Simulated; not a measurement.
# Zn4Ba2, r2SCAN +U: a self-consistent calculation at fixed positions

Program: an electronic-structure code (development build), plane waves with its own PAW datasets. The cell is a known structure type with other elements put in, then strained and with its atoms displaced. It was generated, and needn't be a real material.

## Input

Lengths are in Å, energies in eV and positions fractional. Keys for the starting density, mixing and convergence are left out.

```yaml
crystal:
  lattice:
    - [2.176414, 3.847499, -0.106431]
    - [-2.355779, 3.951056, -0.143392]
    - [0.077422, -0.30213, 9.778184]
  atoms:
    - { symbol: Zn, position: [0.345925, 0.348344, 0.252889] }
    - { symbol: Zn, position: [0.712448, 0.632343, 0.755828] }
    - { symbol: Ba, position: [0.07355, 0.931547, 0.98955] }
    - { symbol: Ba, position: [0.970722, 0.997137, 0.495006] }
    - { symbol: Zn, position: [0.316173, 0.338438, 0.772002] }
    - { symbol: Zn, position: [0.675551, 0.64482, 0.251572] }
kpoints:
  mp_grid: { grid: [5, 5, 2], shift: [0.0, 0.5, 0.0] }
magnetization:
  spin_polarized: false
scf:
  occupations: { method: fermi_dirac, width: 0.0977 }
  lower_state_search: "off"
hamiltonian:
  pseudopotentials: { kind: paw }
  xc: r2scan
  hubbard:
    projectors: all-electron-ortho-atomic
    sites: [{ species: Zn, l: d, u_eff: 8.09 }]
basis:
  ecutwfc: 500
```

## Result

- Free energy: -25232.2908 eV per cell, -4205.3818 eV per atom (its zero depends on the PAW datasets)
- Energy extrapolated to zero smearing: -25232.2158 eV per cell
- Valence electrons: 68
- k-points at the start of the run: 26
- Spin: not polarised

Electrons near each atom are the smooth valence density's integral over a sphere (radii in Å: Zn 1.40, Ba 1.40). The spheres may overlap, only waves up to 11 Å⁻¹ are summed, and the values aren't ionic charges.

| Atom | Electrons |
|---|---|
| Zn 1 | 11.20 |
| Zn 2 | 11.23 |
| Ba 3 | 7.37 |
| Ba 4 | 7.35 |
| Zn 5 | 11.24 |
| Zn 6 | 11.20 |

Eigenvalues of the Hubbard occupation matrices (for one spin):

- Zn 1 3d: 1.00 1.00 1.00 1.00 1.00
- Zn 2 3d: 1.00 1.00 1.00 1.00 1.00
- Zn 5 3d: 1.00 1.00 1.00 1.00 1.00
- Zn 6 3d: 1.00 1.00 1.00 1.00 1.00

Long-wave Fourier components of the smooth valence density, as its integral over the cell times exp(-iG·r), in electrons:

| h k l | d, Å | Re | Im |
|---|---|---|---|
| 0 0 1 | 9.763 | 1.69 | 0.19 |
| 0 0 2 | 4.881 | -28.6 | 5.44 |
| 0 1 0 | 3.993 | -13.4 | 0.94 |
| 1 1 0 | 3.891 | -8.22 | 1.18 |
| 1 0 0 | 3.839 | -6.44 | -0.10 |
| 0 1 -1 | 3.754 | -1.78 | 0.98 |
| 1 1 -1 | 3.694 | -1.19 | 2.74 |
| 0 1 1 | 3.640 | -0.57 | 1.10 |
| 1 0 -1 | 3.596 | -1.05 | -7.29 |
| 1 0 1 | 3.550 | -0.64 | 0.13 |
| 1 1 1 | 3.539 | -0.28 | -3.38 |
| 0 0 3 | 3.254 | -3.83 | 1.18 |
| 0 1 -2 | 3.160 | 26.1 | 3.80 |
| 1 1 -2 | 3.139 | 25.0 | 1.76 |

This state isn't known to be the ground state.
